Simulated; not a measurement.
# Sr2Ti2O4, PBE with spin-orbit coupling: a self-consistent calculation at fixed positions

Program: an electronic-structure code (development build), plane waves with its own PAW datasets. The cell is a known structure type with other elements put in, at an estimated volume. It was generated, and needn't be a real material.

## Input

Lengths are in Å, energies in eV and positions fractional. Keys for the starting density, mixing and convergence are left out.

```yaml
crystal:
  lattice:
    - [3.657905, 0.0, 0.0]
    - [1.828953, -8.356695, 0.0]
    - [0.0, 0.0, -3.999078]
  atoms:
    - { symbol: Sr, position: [0.331, 0.338, 0.75] }
    - { symbol: Sr, position: [0.669, 0.662, 0.25] }
    - { symbol: Ti, position: [0.061, 0.878, 0.75], spin: 1, spin_axis: [0.0, 0.0, -1.0] }
    - { symbol: Ti, position: [0.939, 0.122, 0.25], spin: 1, spin_axis: [0.0, 0.0, -1.0] }
    - { symbol: O, position: [0.945, 0.11, 0.75] }
    - { symbol: O, position: [0.055, 0.89, 0.25] }
    - { symbol: O, position: [0.181, 0.638, 0.75] }
    - { symbol: O, position: [0.819, 0.362, 0.25] }
kpoints:
  mp_grid: { grid: [5, 2, 5], shift: [0.0, 0.0, 0.0] }
magnetization:
  noncollinear: true
  spin_orbit: true
scf:
  occupations: { method: fermi_dirac }
hamiltonian:
  pseudopotentials: { kind: paw_fr }
  xc: pbe
basis:
  ecutwfc: 420
```

## Result

- Free energy: -14369.1015 eV per cell, -1796.1377 eV per atom (its zero depends on the PAW datasets)
- Energy extrapolated to zero smearing: -14369.0229 eV per cell
- Valence electrons: 68
- k-points at the start of the run: 18
- Spin: spinor wavefunctions, with every site's spin moment under 0.01 μB

Electrons near each atom are the smooth valence density's integral over a sphere (radii in Å: Sr 1.40, Ti 1.40, O 0.95). The spheres may overlap, only waves up to 11 Å⁻¹ are summed, and the values aren't ionic charges.

| Atom | Electrons |
|---|---|
| Sr 1 | 8.12 |
| Sr 2 | 8.12 |
| Ti 3 | 11.53 |
| Ti 4 | 11.53 |
| O 5 | 5.77 |
| O 6 | 5.77 |
| O 7 | 5.64 |
| O 8 | 5.64 |

Long-wave Fourier components of the smooth valence density, as its integral over the cell times exp(-iG·r), in electrons:

| h k l | d, Å | Re | Im |
|---|---|---|---|
| 0 1 0 | 8.357 | 8.12 | 0.00 |
| 0 2 0 | 4.178 | -4.89 | 0.00 |
| 0 1 1 | 3.607 | -3.30 | 0.00 |
| 0 1 -1 | 3.607 | 3.30 | 0.00 |
| 1 0 0 | 3.573 | 23.0 | 0.00 |
| 1 1 0 | 3.573 | 23.0 | 0.00 |
| 1 2 0 | 3.058 | 11.3 | 0.00 |
| 1 -1 0 | 3.058 | 11.3 | 0.00 |
| 0 2 1 | 2.889 | -4.77 | 0.00 |
| 0 2 -1 | 2.889 | 4.77 | 0.00 |
| 0 3 0 | 2.786 | 2.49 | 0.00 |
| 1 0 1 | 2.665 | 16.7 | 0.00 |
| 1 0 -1 | 2.665 | -16.7 | 0.00 |
| 1 1 1 | 2.665 | -16.7 | 0.00 |

This state isn't known to be the ground state.
